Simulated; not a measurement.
# Ni3F6, r2SCAN: a self-consistent calculation at fixed positions

Program: an electronic-structure code (development build), plane waves with its own PAW datasets. The cell is a known structure type with other elements put in, at an estimated volume. It was generated, and needn't be a real material.

## Input

Lengths are in Å, energies in eV and positions fractional. Keys for the starting density, mixing and convergence are left out.

```yaml
crystal:
  lattice:
    - [4.86196091, 0.0, 0.0]
    - [-2.43098096, 4.21058525, 0.0]
    - [0.0, 0.0, 5.37740353]
  atoms:
    - { symbol: Ni, position: [0.47, 0.0, 0.3333], spin: 2.0 }
    - { symbol: Ni, position: [0.0, 0.47, 0.66663], spin: 2.0 }
    - { symbol: Ni, position: [0.53, 0.53, 0.99997], spin: 2.0 }
    - { symbol: F, position: [0.419, 0.269, 0.213] }
    - { symbol: F, position: [0.731, 0.15, 0.54633] }
    - { symbol: F, position: [0.85, 0.581, 0.87967] }
    - { symbol: F, position: [0.269, 0.419, 0.787] }
    - { symbol: F, position: [0.15, 0.731, 0.45367] }
    - { symbol: F, position: [0.581, 0.85, 0.12033] }
kpoints:
  mp_grid: { grid: [4, 4, 4], shift: [0.0, 0.0, 0.0] }
magnetization:
  spin_polarized: true
scf:
  occupations: { method: fermi_dirac, width: 0.0128 }
hamiltonian:
  pseudopotentials: { kind: paw }
  xc: r2scan
basis:
  ecutwfc: 500
```

## Result

- Free energy: -22377.9675 eV per cell, -2486.4408 eV per atom (its zero depends on the PAW datasets)
- Energy extrapolated to zero smearing: -22377.9675 eV per cell
- Valence electrons: 96
- k-points at the start of the run: 14
- Spin: collinear
- Total spin moment of the cell: about 6.0 μB

Electrons near each atom are the smooth valence density's integral over a sphere (radii in Å: Ni 1.38, F 0.96). The spheres may overlap, only waves up to 11 Å⁻¹ are summed, and the values aren't ionic charges. The spin moments are the program's own, from other spheres that don't overlap.

| Atom | Electrons | Spin moment, μB |
|---|---|---|
| Ni 1 | 22.25 | 1.44 |
| Ni 2 | 22.25 | 1.44 |
| Ni 3 | 22.25 | 1.44 |
| F 4 | 7.17 | 0.16 |
| F 5 | 7.17 | 0.16 |
| F 6 | 7.17 | 0.16 |
| F 7 | 7.17 | 0.16 |
| F 8 | 7.17 | 0.16 |
| F 9 | 7.17 | 0.16 |

Long-wave Fourier components of the smooth valence density, as its integral over the cell times exp(-iG·r), in electrons:

| h k l | d, Å | Re | Im |
|---|---|---|---|
| 0 1 0 | 4.211 | -19.7 | 0.00 |
| 1 0 0 | 4.211 | -19.7 | 0.00 |
| 1 -1 0 | 4.211 | -19.7 | 0.00 |
| 1 0 1 | 3.315 | -22.7 | 39.4 |
| 1 0 -1 | 3.315 | -15.4 | -26.6 |
| 1 -1 1 | 3.315 | 30.7 | 0.01 |
| 1 -1 -1 | 3.315 | 45.4 | -0.01 |
| 0 1 1 | 3.315 | -15.4 | -26.6 |
| 0 1 -1 | 3.315 | -22.7 | 39.4 |
| 1 1 0 | 2.431 | -17.8 | 2.56 |
| 1 -2 0 | 2.431 | -17.8 | 2.56 |
| 2 -1 0 | 2.431 | -17.8 | -2.56 |
| 0 1 2 | 2.266 | -11.7 | 20.3 |
| 0 1 -2 | 2.266 | 0.23 | 0.41 |

This state isn't known to be the ground state.
